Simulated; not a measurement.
# PrO3Ba, PBE +U: a self-consistent calculation at fixed positions

Program: an electronic-structure code (development build), plane waves with its own PAW datasets. The cell is a known structure type with other elements put in, at an estimated volume. It was generated, and needn't be a real material.

## Input

Lengths are in Å, energies in eV and positions fractional. Keys for the starting density, mixing and convergence are left out.

```yaml
crystal:
  lattice:
    - [4.44581544, 0.0, 0.0]
    - [0.0, 4.44581544, 0.0]
    - [0.0, 0.0, 4.44581544]
  atoms:
    - { symbol: Pr, position: [0.0, 0.0, 0.0], spin: 1.0 }
    - { symbol: O, position: [0.5, 0.0, 0.0] }
    - { symbol: O, position: [0.0, 0.5, 0.0] }
    - { symbol: O, position: [0.0, 0.0, 0.5] }
    - { symbol: Ba, position: [0.5, 0.5, 0.5] }
kpoints:
  mp_grid: { grid: [4, 4, 4], shift: [0.5, 0.5, 0.5] }
magnetization:
  spin_polarized: true
scf:
  occupations: { method: fermi_dirac, width: 0.0245 }
hamiltonian:
  pseudopotentials: { kind: paw }
  xc: pbe
  hubbard:
    projectors: all-electron-ortho-atomic
    sites: [{ species: Pr, l: f, u_eff: 3.8 }]
basis:
  ecutwfc: 420
```

## Result

- Free energy: -14592.5318 eV per cell, -2918.5064 eV per atom (its zero depends on the PAW datasets)
- Energy extrapolated to zero smearing: -14592.5318 eV per cell
- Valence electrons: 41
- k-points at the start of the run: 4
- Spin: collinear
- Total spin moment of the cell: about 1.0 μB

Electrons near each atom are the smooth valence density's integral over a sphere (radii in Å: Pr 1.40, O 0.95, Ba 1.40). The spheres may overlap, only waves up to 11 Å⁻¹ are summed, and the values aren't ionic charges. The spin moments are the program's own, from other spheres that don't overlap.

| Atom | Electrons | Spin moment, μB |
|---|---|---|
| Pr 1 | 10.69 | 1.07 |
| O 2 | 5.65 | -0.05 |
| O 3 | 5.65 | -0.05 |
| O 4 | 5.65 | -0.05 |
| Ba 5 | 7.30 | 0.00 |

Eigenvalues of the Hubbard occupation matrices (spin up; spin down):

- Pr 1 4f: 0.03 0.03 0.03 0.15 0.15 0.15 1.00; 0.00 0.03 0.03 0.03 0.10 0.10 0.10

Long-wave Fourier components of the smooth valence density, as the integral over the cell of the density times exp(-iG·r), in electrons:

| h k l | d, Å | Re | Im |
|---|---|---|---|
| 0 0 1 | 4.446 | 8.07 | 0.00 |
| 0 1 0 | 4.446 | 8.07 | 0.00 |
| 1 0 0 | 4.446 | 8.07 | 0.00 |
| 0 1 1 | 3.144 | 4.91 | 0.00 |
| 0 1 -1 | 3.144 | 4.91 | 0.00 |
| 1 0 1 | 3.144 | 4.91 | 0.00 |
| 1 0 -1 | 3.144 | 4.91 | 0.00 |
| 1 1 0 | 3.144 | 4.91 | 0.00 |
| 1 -1 0 | 3.144 | 4.91 | 0.00 |
| 1 1 1 | 2.567 | -10.3 | 0.00 |
| 1 1 -1 | 2.567 | -10.3 | 0.00 |
| 1 -1 1 | 2.567 | -10.3 | 0.00 |
| 1 -1 -1 | 2.567 | -10.3 | 0.00 |
| 0 0 2 | 2.223 | 15.1 | 0.00 |

This state isn't known to be the ground state. An open f shell has many self-consistent states, and a run often ends in a higher one.
